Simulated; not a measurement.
# Ni2Te2, a composed functional: a self-consistent calculation at fixed positions

Program: an electronic-structure code (development build), plane waves with its own PAW datasets. The cell matches entry 1537872 of the Crystallography Open Database, at 1.026 times its volume per atom.

## Input

Lengths are in Å, energies in eV and positions fractional. Keys for the starting density, mixing and convergence are left out.

```yaml
crystal:
  lattice:
    - [3.99876787, 0.0, 0.0]
    - [-1.99938393, 3.46302982, 0.0]
    - [0.0, 0.0, 5.39793312]
  atoms:
    - { symbol: Ni, position: [0.0, 0.0, 0.0] }
    - { symbol: Ni, position: [0.0, 0.0, 0.5] }
    - { symbol: Te, position: [0.3333, 0.6667, 0.25] }
    - { symbol: Te, position: [0.6666, 0.3333, 0.75] }
kpoints:
  mp_grid: { grid: [5, 5, 4], shift: [0.0, 0.0, 0.5] }
magnetization:
  spin_polarized: false
scf:
  occupations: { method: gaussian, width: 0.186 }
  lower_state_search: "off"
hamiltonian:
  pseudopotentials: { kind: paw }
  xc: { exchange: r2scan, correlation: pbe }
basis:
  ecutwfc: 500
```

## Result

- Free energy: -25678.7700 eV per cell, -6419.6925 eV per atom (its zero depends on the PAW datasets)
- Energy extrapolated to zero smearing: -25678.7484 eV per cell
- Valence electrons: 68
- k-points at the start of the run: 18
- Spin: not polarised

Electrons near each atom are the smooth valence density's integral over a sphere (radii in Å: Ni 1.38, Te 1.40). The spheres may overlap, only waves up to 11 Å⁻¹ are summed, and the values aren't ionic charges.

| Atom | Electrons |
|---|---|
| Ni 1 | 17.66 |
| Ni 2 | 17.66 |
| Te 3 | 14.19 |
| Te 4 | 14.19 |

Long-wave Fourier components of the smooth valence density, as its integral over the cell times exp(-iG·r), in electrons:

| h k l | d, Å | Re | Im |
|---|---|---|---|
| 1 -1 0 | 3.463 | 18.5 | 0.00 |
| 1 0 0 | 3.463 | 18.5 | 0.00 |
| 0 1 0 | 3.463 | 18.6 | 0.00 |
| 1 0 1 | 2.915 | -15.8 | 0.00 |
| 1 0 -1 | 2.915 | 15.8 | 0.00 |
| 1 -1 1 | 2.915 | 15.8 | 0.00 |
| 1 -1 -1 | 2.915 | -15.8 | 0.00 |
| 0 1 1 | 2.915 | 15.8 | 0.00 |
| 0 1 -1 | 2.915 | -15.8 | 0.00 |
| 0 0 2 | 2.699 | 8.92 | 0.00 |
| 1 0 2 | 2.129 | 28.6 | 0.00 |
| 1 0 -2 | 2.129 | 28.6 | 0.00 |
| 1 -1 2 | 2.129 | 28.6 | 0.00 |
| 1 -1 -2 | 2.129 | 28.6 | 0.00 |

This state isn't known to be the ground state.
